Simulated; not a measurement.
# Tl2Cd2Ba, a composed functional: a self-consistent calculation at fixed positions

Program: an electronic-structure code (development build), plane waves with its own PAW datasets. The cell is a known structure type with other elements put in, at an estimated volume. It was generated, and needn't be a real material.

## Input

Lengths are in Å, energies in eV and positions fractional. Keys for the starting density, mixing and convergence are left out.

```yaml
crystal:
  lattice:
    - [0.0, 4.977277, 0.0]
    - [4.977277, 0.0, 0.0]
    - [2.488639, 2.488639, -6.08594]
  atoms:
    - { symbol: Tl, position: [0.38734, 0.38734, 0.22532] }
    - { symbol: Tl, position: [0.61266, 0.61266, 0.77468] }
    - { symbol: Cd, position: [0.75, 0.25, 0.5] }
    - { symbol: Cd, position: [0.25, 0.75, 0.5] }
    - { symbol: Ba, position: [0.0, 0.0, 0.0] }
kpoints:
  mp_grid: { grid: [2, 2, 2], shift: [0, 0, 0] }
magnetization:
  spin_polarized: false
scf:
  occupations: { method: fermi_dirac }
hamiltonian:
  pseudopotentials: { kind: paw }
  xc:
    exchange: pbe
    correlation: pbe
    exx: [{ coeff: 0.382, omega: 0.464 }, { coeff: 0.115 }]
basis:
  ecutwfc: 420
```

## Result

The hybrid ran on the mesh above. Its free energy and density were then corrected to a 4×4×3 mesh, by adding the change that a PBE run showed between the two meshes.

- Free energy: -45373.2511 eV per cell, -9074.6502 eV per atom (its zero depends on the PAW datasets)
- Valence electrons: 76
- k-points at the start of the run: 4
- Spin: not polarised

Electrons near each atom are the smooth valence density's integral over a sphere (radii in Å: Tl 1.40, Cd 1.40, Ba 1.40). The spheres may overlap, only waves up to 11 Å⁻¹ are summed, and the values aren't ionic charges.

| Atom | Electrons |
|---|---|
| Tl 1 | 11.40 |
| Tl 2 | 11.40 |
| Cd 3 | 18.69 |
| Cd 4 | 18.69 |
| Ba 5 | 7.32 |

Long-wave Fourier components of the smooth valence density, as its integral over the cell times exp(-iG·r), in electrons:

| h k l | d, Å | Re | Im |
|---|---|---|---|
| 0 0 1 | 6.086 | -25.2 | 0.00 |
| 0 1 0 | 4.607 | -8.90 | 0.00 |
| 0 1 1 | 4.607 | -8.90 | 0.00 |
| 1 0 0 | 4.607 | -8.90 | 0.00 |
| 1 0 1 | 4.607 | -8.90 | 0.00 |
| 1 -1 0 | 3.519 | -9.19 | 0.00 |
| 1 1 1 | 3.519 | -9.19 | 0.00 |
| 0 1 2 | 3.145 | 11.3 | 0.00 |
| 1 0 2 | 3.145 | 11.3 | 0.00 |
| 0 1 -1 | 3.145 | 11.3 | 0.00 |
| 1 0 -1 | 3.145 | 11.3 | 0.00 |
| 1 1 0 | 3.047 | 32.8 | 0.00 |
| 1 1 2 | 3.047 | 32.8 | 0.00 |
| 1 -1 1 | 3.047 | 32.8 | 0.00 |

This state isn't known to be the ground state.
